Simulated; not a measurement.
# N2Ti2I2, a composed functional: a self-consistent calculation at fixed positions

Program: an electronic-structure code (development build), plane waves with its own PAW datasets. The cell is strained, with displaced atoms. It was generated, and needn't be a real material.

## Input

Lengths are in Å, energies in eV and positions fractional. Keys for the starting density, mixing and convergence are left out.

```yaml
crystal:
  lattice:
    - [3.82643, -0.056208, 0.016295]
    - [-0.050133, 3.392698, -0.070496]
    - [0.037026, -0.179599, 8.707089]
  atoms:
    - { symbol: "N", position: [0.994071, 0.007373, 0.972821] }
    - { symbol: "N", position: [0.502255, 0.495289, 0.035539] }
    - { symbol: Ti, position: [0.998367, 0.506772, 0.067756], spin: 1.0 }
    - { symbol: Ti, position: [0.479816, 0.987474, 0.921996], spin: 1.0 }
    - { symbol: I, position: [0.974623, 0.995941, 0.320301] }
    - { symbol: I, position: [0.506063, 0.498504, 0.678914] }
kpoints:
  mp_grid: { grid: [3, 3, 1], shift: [0, 0, 0] }
magnetization:
  spin_polarized: true
scf:
  occupations: { method: fermi_dirac }
hamiltonian:
  pseudopotentials: { kind: paw }
  xc:
    exchange: pbe
    correlation: pbe
    exx: [{ coeff: 0.254, omega: 0.723 }, { coeff: 0.109 }]
basis:
  ecutwfc: 420
```

## Result

The hybrid ran on the mesh above. Its free energy and density were then corrected to a 5×5×2 mesh, by adding the change that a PBE run showed between the two meshes.

- Free energy: -20806.8557 eV per cell, -3467.8093 eV per atom (its zero depends on the PAW datasets)
- Valence electrons: 68
- k-points at the start of the run: 5
- Spin: collinear, with every site's spin moment under 0.01 μB

Electrons near each atom are the smooth valence density's integral over a sphere (radii in Å: N 1.02, Ti 1.40, I 1.40). The spheres may overlap, only waves up to 11 Å⁻¹ are summed, and the values aren't ionic charges.

| Atom | Electrons |
|---|---|
| N 1 | 5.22 |
| N 2 | 5.16 |
| Ti 3 | 12.15 |
| Ti 4 | 11.87 |
| I 5 | 15.18 |
| I 6 | 15.21 |

Long-wave Fourier components of the smooth valence density, as its integral over the cell times exp(-iG·r), in electrons:

| h k l | d, Å | Re | Im |
|---|---|---|---|
| 0 0 1 | 8.701 | 15.7 | 0.33 |
| 0 0 2 | 4.351 | 2.41 | 0.23 |
| 1 0 0 | 3.825 | -0.09 | 1.58 |
| 1 0 1 | 3.511 | 2.18 | -27.6 |
| 1 0 -1 | 3.492 | -1.31 | 24.3 |
| 0 1 0 | 3.389 | -0.02 | 0.87 |
| 0 1 -1 | 3.203 | -0.35 | 11.7 |
| 0 1 1 | 3.115 | 0.04 | -10.5 |
| 0 0 3 | 2.900 | 27.5 | -0.05 |
| 1 0 2 | 2.884 | 0.78 | 5.01 |
| 1 0 -2 | 2.862 | 1.03 | -8.01 |
| 0 1 -2 | 2.729 | -0.16 | -27.3 |
| 0 1 2 | 2.622 | -1.04 | 26.5 |
| 1 -1 0 | 2.574 | 11.0 | 0.23 |

This state isn't known to be the ground state.
